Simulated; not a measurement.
# PtAl2, a composed functional: a self-consistent calculation at fixed positions

Program: an electronic-structure code (development build), plane waves with its own PAW datasets. The cell matches entry 9009032 of the Crystallography Open Database, at 1.023 times its volume per atom.

## Input

Lengths are in Å, energies in eV and positions fractional. Keys for the starting density, mixing and convergence are left out.

```yaml
crystal:
  lattice:
    - [0.0, 2.977618, 2.977618]
    - [2.977618, 0.0, 2.977618]
    - [2.977618, 2.977618, 0.0]
  atoms:
    - { symbol: Pt, position: [0.0, 0.0, 0.0] }
    - { symbol: Al, position: [0.25, 0.25, 0.25] }
    - { symbol: Al, position: [0.75, 0.75, 0.75] }
kpoints:
  mp_grid: { grid: [3, 3, 3], shift: [0, 0, 0] }
magnetization:
  spin_polarized: false
scf:
  occupations: { method: cold, width: 0.0213 }
hamiltonian:
  pseudopotentials: { kind: paw }
  xc:
    exchange: pbe
    correlation: pbe
    exx: [{ coeff: 0.344, omega: 0.569 }, { coeff: 0.074 }]
basis:
  ecutwfc: 420
```

## Result

The hybrid ran on the mesh above. Its free energy and density were then corrected to a 5×5×5 mesh, by adding the change that a PBE run showed between the two meshes.

- Free energy: -13604.0287 eV per cell, -4534.6762 eV per atom (its zero depends on the PAW datasets)
- Valence electrons: 24
- k-points at the start of the run: 4
- Spin: not polarised

Electrons near each atom are the smooth valence density's integral over a sphere (radii in Å: Pt 1.40, Al 1.40). The spheres may overlap, only waves up to 11 Å⁻¹ are summed, and the values aren't ionic charges.

| Atom | Electrons |
|---|---|
| Pt 1 | 17.35 |
| Al 2 | 2.22 |
| Al 3 | 2.22 |

Long-wave Fourier components of the smooth valence density, as its integral over the cell times exp(-iG·r), in electrons:

| h k l | d, Å | Re | Im |
|---|---|---|---|
| 0 0 1 | 3.438 | 12.2 | 0.00 |
| 0 1 0 | 3.438 | 12.2 | 0.00 |
| 1 0 0 | 3.438 | 12.2 | 0.00 |
| 1 1 1 | 3.438 | 12.2 | 0.00 |
| 0 1 1 | 2.978 | 9.92 | 0.00 |
| 1 0 1 | 2.978 | 9.92 | 0.00 |
| 1 1 0 | 2.978 | 9.92 | 0.00 |
| 1 2 1 | 2.106 | 6.68 | 0.00 |
| 2 1 1 | 2.106 | 6.68 | 0.00 |
| 0 1 -1 | 2.106 | 6.68 | 0.00 |
| 1 0 -1 | 2.106 | 6.68 | 0.00 |
| 1 1 2 | 2.106 | 6.68 | 0.00 |
| 1 -1 0 | 2.106 | 6.68 | 0.00 |
| 0 1 2 | 1.796 | 5.05 | 0.00 |

This state isn't known to be the ground state.
